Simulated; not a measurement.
# H6Tb2O6, PBE: a self-consistent calculation at fixed positions

Program: an electronic-structure code (development build), plane waves with its own PAW datasets. The cell is a known structure type with other elements put in, at an estimated volume. It was generated, and needn't be a real material.

## Input

Lengths are in Å, energies in eV and positions fractional. Keys for the starting density, mixing and convergence are left out.

```yaml
crystal:
  lattice:
    - [6.308552, 0.0, 0.0]
    - [-3.154276, 5.46337, 0.0]
    - [0.0, 0.0, 3.564034]
  atoms:
    - { symbol: H, position: [0.23, 0.14, 0.25] }
    - { symbol: H, position: [0.09, 0.23, 0.75] }
    - { symbol: H, position: [0.86, 0.09, 0.25] }
    - { symbol: H, position: [0.77, 0.86, 0.75] }
    - { symbol: H, position: [0.91, 0.77, 0.25] }
    - { symbol: H, position: [0.14, 0.91, 0.75] }
    - { symbol: Tb, position: [0.33333, 0.66667, 0.25] }
    - { symbol: Tb, position: [0.66666, 0.33333, 0.75] }
    - { symbol: O, position: [0.3945, 0.3101, 0.25] }
    - { symbol: O, position: [0.0844, 0.3945, 0.75] }
    - { symbol: O, position: [0.6899, 0.0844, 0.25] }
    - { symbol: O, position: [0.6055, 0.6899, 0.75] }
    - { symbol: O, position: [0.9156, 0.6055, 0.25] }
    - { symbol: O, position: [0.3101, 0.9156, 0.75] }
kpoints:
  mp_grid: { grid: [4, 4, 5], shift: [0.0, 0.0, 0.5] }
magnetization:
  spin_polarized: false
scf:
  occupations: { method: fermi_dirac }
  lower_state_search: "off"
hamiltonian:
  pseudopotentials: { kind: paw }
  xc: pbe
basis:
  ecutwfc: 420
```

## Result

- Free energy: -23385.7446 eV per cell, -1670.4103 eV per atom (its zero depends on the PAW datasets)
- Energy extrapolated to zero smearing: -23384.9464 eV per cell
- Valence electrons: 80
- k-points at the start of the run: 12
- Spin: not polarised

Electrons near each atom are the smooth valence density's integral over a sphere (radii in Å: H 0.66, Tb 1.40, O 0.95). The spheres may overlap, only waves up to 11 Å⁻¹ are summed, and the values aren't ionic charges.

| Atom | Electrons |
|---|---|
| H 1 | 0.87 |
| H 2 | 0.87 |
| H 3 | 0.87 |
| H 4 | 0.87 |
| H 5 | 0.87 |
| H 6 | 0.87 |
| Tb 7 | 16.77 |
| Tb 8 | 16.77 |
| O 9 | 5.76 |
| O 10 | 5.76 |
| O 11 | 5.76 |
| O 12 | 5.76 |
| O 13 | 5.76 |
| O 14 | 5.76 |

Long-wave Fourier components of the smooth valence density, as its integral over the cell times exp(-iG·r), in electrons:

| h k l | d, Å | Re | Im |
|---|---|---|---|
| 1 0 0 | 5.463 | -16.7 | 0.00 |
| 1 -1 0 | 5.463 | -16.7 | 0.00 |
| 0 1 0 | 5.463 | -16.7 | 0.00 |
| 1 1 0 | 3.154 | 13.3 | 0.00 |
| 1 -2 0 | 3.154 | 13.3 | 0.00 |
| 2 -1 0 | 3.154 | 13.3 | 0.00 |
| 0 1 1 | 2.985 | 12.3 | 0.00 |
| 0 1 -1 | 2.985 | -12.3 | 0.00 |
| 1 0 1 | 2.985 | -12.3 | 0.00 |
| 1 0 -1 | 2.985 | 12.3 | 0.00 |
| 1 -1 1 | 2.985 | 12.3 | 0.00 |
| 1 -1 -1 | 2.985 | -12.3 | 0.00 |
| 2 0 0 | 2.732 | -11.6 | 0.00 |
| 2 -2 0 | 2.732 | -11.6 | 0.00 |

This state isn't known to be the ground state.
